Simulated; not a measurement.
# Cu2Na2Se2, a composed functional: a self-consistent calculation at fixed positions

Program: an electronic-structure code (development build), plane waves with its own PAW datasets. The cell is a known structure type with other elements put in, then strained and with its atoms displaced. It was generated, and needn't be a real material.

## Input

Lengths are in Å, energies in eV and positions fractional. Keys for the starting density, mixing and convergence are left out.

```yaml
crystal:
  lattice:
    - [4.242561, 0.011781, -0.016743]
    - [0.011781, 4.41295, -0.049249]
    - [-0.027179, -0.079945, 6.965402]
  atoms:
    - { symbol: Cu, position: [0.771671, 0.231335, 0.491799] }
    - { symbol: Cu, position: [0.267929, 0.849063, 0.501121] }
    - { symbol: Na, position: [0.191494, 0.257195, 0.175638] }
    - { symbol: Na, position: [0.655473, 0.731319, 0.81157] }
    - { symbol: Se, position: [0.269548, 0.307742, 0.674624] }
    - { symbol: Se, position: [0.728816, 0.743715, 0.263729] }
kpoints:
  mp_grid: { grid: [4, 4, 3], shift: [0.0, 0.0, 0.5] }
magnetization:
  spin_polarized: false
scf:
  occupations: { method: cold, width: 0.2229 }
  lower_state_search: "off"
hamiltonian:
  pseudopotentials: { kind: paw }
  xc:
    exchange: { pbe: { weight: 1.0, kappa: 0.964, mu: 0.2641 } }
    correlation: pbesol
basis:
  ecutwfc: 420
```

## Result

- Free energy: -27295.8662 eV per cell, -4549.3110 eV per atom (its zero depends on the PAW datasets)
- Energy extrapolated to zero smearing: -27295.8662 eV per cell
- Valence electrons: 88
- k-points at the start of the run: 26
- Spin: not polarised

Electrons near each atom are the smooth valence density's integral over a sphere (radii in Å: Cu 1.40, Na 1.40, Se 1.40). The spheres may overlap, only waves up to 11 Å⁻¹ are summed, and the values aren't ionic charges.

| Atom | Electrons |
|---|---|
| Cu 1 | 18.47 |
| Cu 2 | 18.49 |
| Na 3 | 8.22 |
| Na 4 | 8.29 |
| Se 5 | 15.19 |
| Se 6 | 15.04 |

Long-wave Fourier components of the smooth valence density, as the integral over the cell of the density times exp(-iG·r), in electrons:

| h k l | d, Å | Re | Im |
|---|---|---|---|
| 0 0 1 | 6.964 | -37.1 | -2.15 |
| 0 1 0 | 4.412 | 5.19 | -2.17 |
| 1 0 0 | 4.242 | -4.46 | -0.81 |
| 0 1 -1 | 3.766 | -18.3 | 10.5 |
| 0 1 1 | 3.689 | -0.86 | 2.57 |
| 1 0 -1 | 3.636 | -12.3 | 9.63 |
| 1 0 1 | 3.611 | 12.4 | -2.08 |
| 0 0 2 | 3.482 | 2.84 | -7.07 |
| 1 1 0 | 3.066 | -6.48 | -13.4 |
| 1 -1 0 | 3.050 | 6.73 | 5.93 |
| 1 1 -1 | 2.829 | -20.2 | 2.89 |
| 1 -1 1 | 2.804 | 23.9 | 3.78 |
| 1 1 1 | 2.784 | -28.0 | 7.48 |
| 1 -1 -1 | 2.784 | 26.7 | 5.09 |

This state isn't known to be the ground state.
